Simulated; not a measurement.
# Zn8Se7, PBE: a self-consistent calculation at fixed positions

Program: an electronic-structure code (development build), plane waves with its own PAW datasets. The cell is a crystal's, with a point defect. It was generated, and needn't be a real material.

## Input

Lengths are in Å, energies in eV and positions fractional. Keys for the starting density, mixing and convergence are left out.

```yaml
crystal:
  lattice:
    - [0.0, 5.69574271, 5.69574271]
    - [5.69574271, 0.0, 5.69574271]
    - [5.69574271, 5.69574271, 0.0]
  atoms:
    - { symbol: Zn, position: [0.0, 0.0, 0.0] }
    - { symbol: Zn, position: [0.0, 0.0, 0.5] }
    - { symbol: Zn, position: [0.0, 0.5, 0.0] }
    - { symbol: Zn, position: [0.000554873, 0.499815042, 0.499815042], spin: 0.25 }
    - { symbol: Zn, position: [0.5, 0.0, 0.0] }
    - { symbol: Zn, position: [0.499815042, 0.000554873, 0.499815042], spin: 0.25 }
    - { symbol: Zn, position: [0.499815042, 0.499815042, 0.000554873], spin: 0.25 }
    - { symbol: Zn, position: [0.499815042, 0.499815042, 0.499815042], spin: 0.25 }
    - { symbol: Se, position: [0.125, 0.125, 0.125] }
    - { symbol: Se, position: [0.125, 0.125, 0.625] }
    - { symbol: Se, position: [0.125, 0.625, 0.125] }
    - { symbol: Se, position: [0.125, 0.625, 0.625] }
    - { symbol: Se, position: [0.625, 0.125, 0.125] }
    - { symbol: Se, position: [0.625, 0.125, 0.625] }
    - { symbol: Se, position: [0.625, 0.625, 0.125] }
kpoints:
  mp_grid: { grid: [3, 3, 3], shift: [0.0, 0.0, 0.0] }
magnetization:
  spin_polarized: true
scf:
  occupations: { method: fermi_dirac }
hamiltonian:
  pseudopotentials: { kind: paw }
  xc: pbe
basis:
  ecutwfc: 420
total_charge: 1
```

## Result

- Free energy: -64850.1909 eV per cell, -4323.3461 eV per atom (its zero depends on the PAW datasets)
- Energy extrapolated to zero smearing: -64850.1735 eV per cell
- Valence electrons: 207
- k-points at the start of the run: 4
- Spin: collinear, with every site's spin moment under 0.01 μB

Electrons near each atom are the smooth valence density's integral over a sphere (radii in Å: Zn 1.40, Se 1.40). The spheres may overlap, only waves up to 11 Å⁻¹ are summed, and the values aren't ionic charges.

| Atom | Electrons |
|---|---|
| Zn 1 | 11.29 |
| Zn 2 | 11.29 |
| Zn 3 | 11.29 |
| Zn 4 | 11.11 |
| Zn 5 | 11.29 |
| Zn 6 | 11.11 |
| Zn 7 | 11.11 |
| Zn 8 | 11.11 |
| Se 9 | 15.14 |
| Se 10 | 15.10 |
| Se 11 | 15.10 |
| Se 12 | 15.10 |
| Se 13 | 15.10 |
| Se 14 | 15.10 |
| Se 15 | 15.10 |

Long-wave Fourier components of the smooth valence density, as its integral over the cell times exp(-iG·r), in electrons:

| h k l | d, Å | Re | Im |
|---|---|---|---|
| 0 0 1 | 6.577 | 10.5 | -10.5 |
| 0 1 0 | 6.577 | 10.5 | -10.5 |
| 1 0 0 | 6.577 | 10.5 | -10.5 |
| 1 1 1 | 6.577 | -10.5 | -10.5 |
| 0 1 1 | 5.696 | 0.00 | 14.3 |
| 1 0 1 | 5.696 | 0.00 | 14.3 |
| 1 1 0 | 5.696 | 0.00 | 14.3 |
| 0 1 -1 | 4.027 | -12.8 | 0.00 |
| 1 0 -1 | 4.027 | -12.8 | 0.00 |
| 1 1 2 | 4.027 | 12.8 | 0.00 |
| 1 2 1 | 4.027 | 12.8 | 0.00 |
| 1 -1 0 | 4.027 | -12.8 | 0.00 |
| 2 1 1 | 4.027 | 12.8 | 0.00 |
| 0 1 2 | 3.435 | -8.34 | -8.38 |

This state isn't known to be the ground state.
